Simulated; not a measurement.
# Ni2F12Pt2, PBE +U: a self-consistent calculation at fixed positions

Program: an electronic-structure code (development build), plane waves with its own PAW datasets. The cell matches entry 1536617 of the Crystallography Open Database, at 1.026 times its volume per atom.

## Input

Lengths are in Å, energies in eV and positions fractional. Keys for the starting density, mixing and convergence are left out.

```yaml
crystal:
  lattice:
    - [0.0, 2.87031901, 9.19683149]
    - [-2.48576641, -1.4351595, 9.19683149]
    - [2.48576641, -1.4351595, 9.19683149]
  atoms:
    - { symbol: Ni, position: [0.25, 0.25, 0.25] }
    - { symbol: Ni, position: [0.75, 0.75, 0.75] }
    - { symbol: F, position: [0.4935, 0.1335, 0.7485] }
    - { symbol: F, position: [0.9935, 0.6335, 0.2485] }
    - { symbol: F, position: [0.2485, 0.9935, 0.6335] }
    - { symbol: F, position: [0.7485, 0.4935, 0.1335] }
    - { symbol: F, position: [0.1335, 0.7485, 0.4935] }
    - { symbol: F, position: [0.6335, 0.2485, 0.9935] }
    - { symbol: F, position: [0.0065, 0.3665, 0.7515] }
    - { symbol: F, position: [0.5065, 0.8665, 0.2515] }
    - { symbol: F, position: [0.2515, 0.5065, 0.8665] }
    - { symbol: F, position: [0.7515, 0.0065, 0.3665] }
    - { symbol: F, position: [0.3665, 0.7515, 0.0065] }
    - { symbol: F, position: [0.8665, 0.2515, 0.5065] }
    - { symbol: Pt, position: [0.0, 0.0, 0.0] }
    - { symbol: Pt, position: [0.5, 0.5, 0.5] }
kpoints:
  mp_grid: { grid: [4, 4, 4], shift: [0.5, 0.5, 0.5] }
magnetization:
  spin_polarized: true
scf:
  occupations: { method: fermi_dirac }
hamiltonian:
  pseudopotentials: { kind: paw }
  xc: pbe
  hubbard:
    projectors: all-electron-ortho-atomic
    sites: [{ species: Ni, l: d, u_eff: 1.3 }]
basis:
  ecutwfc: 420
```

## Result

- Free energy: -46415.5653 eV per cell, -2900.9728 eV per atom (its zero depends on the PAW datasets)
- Energy extrapolated to zero smearing: -46415.5651 eV per cell
- Valence electrons: 156
- k-points at the start of the run: 12
- Spin: collinear
- Total spin moment of the cell: about 4.0 μB

Electrons near each atom are the smooth valence density's integral over a sphere (radii in Å: Ni 1.38, F 0.96, Pt 1.40). The spheres may overlap, only waves up to 11 Å⁻¹ are summed, and the values aren't ionic charges. The spin moments are the program's own, from other spheres that don't overlap.

| Atom | Electrons | Spin moment, μB |
|---|---|---|
| Ni 1 | 17.73 | 1.64 |
| Ni 2 | 17.73 | 1.64 |
| F 3 | 6.75 | 0.04 |
| F 4 | 6.75 | 0.04 |
| F 5 | 6.75 | 0.04 |
| F 6 | 6.75 | 0.04 |
| F 7 | 6.75 | 0.04 |
| F 8 | 6.75 | 0.04 |
| F 9 | 6.75 | 0.04 |
| F 10 | 6.75 | 0.04 |
| F 11 | 6.75 | 0.04 |
| F 12 | 6.75 | 0.04 |
| F 13 | 6.75 | 0.04 |
| F 14 | 6.75 | 0.04 |
| Pt 15 | 17.78 | 0.05 |
| Pt 16 | 17.78 | 0.05 |

Long-wave Fourier components of the smooth valence density, as its integral over the cell times exp(-iG·r), in electrons:

| h k l | d, Å | Re | Im |
|---|---|---|---|
| 2 2 2 | 4.598 | -2.65 | 0.00 |
| 1 0 1 | 4.110 | -1.52 | 0.00 |
| 1 1 0 | 4.110 | -1.52 | 0.00 |
| 0 1 1 | 4.110 | -1.52 | 0.00 |
| 1 1 2 | 3.652 | 62.5 | 0.00 |
| 2 1 1 | 3.652 | 62.5 | 0.00 |
| 1 2 1 | 3.652 | 62.5 | 0.00 |
| 2 3 3 | 2.692 | 36.4 | 0.00 |
| 3 3 2 | 2.692 | 36.4 | 0.00 |
| 3 2 3 | 2.692 | 36.4 | 0.00 |
| 0 1 -1 | 2.486 | 14.5 | 0.00 |
| 1 0 -1 | 2.486 | 14.5 | 0.00 |
| 1 -1 0 | 2.486 | 14.5 | 0.00 |
| 3 4 3 | 2.323 | -8.80 | 0.00 |

This state isn't known to be the ground state.
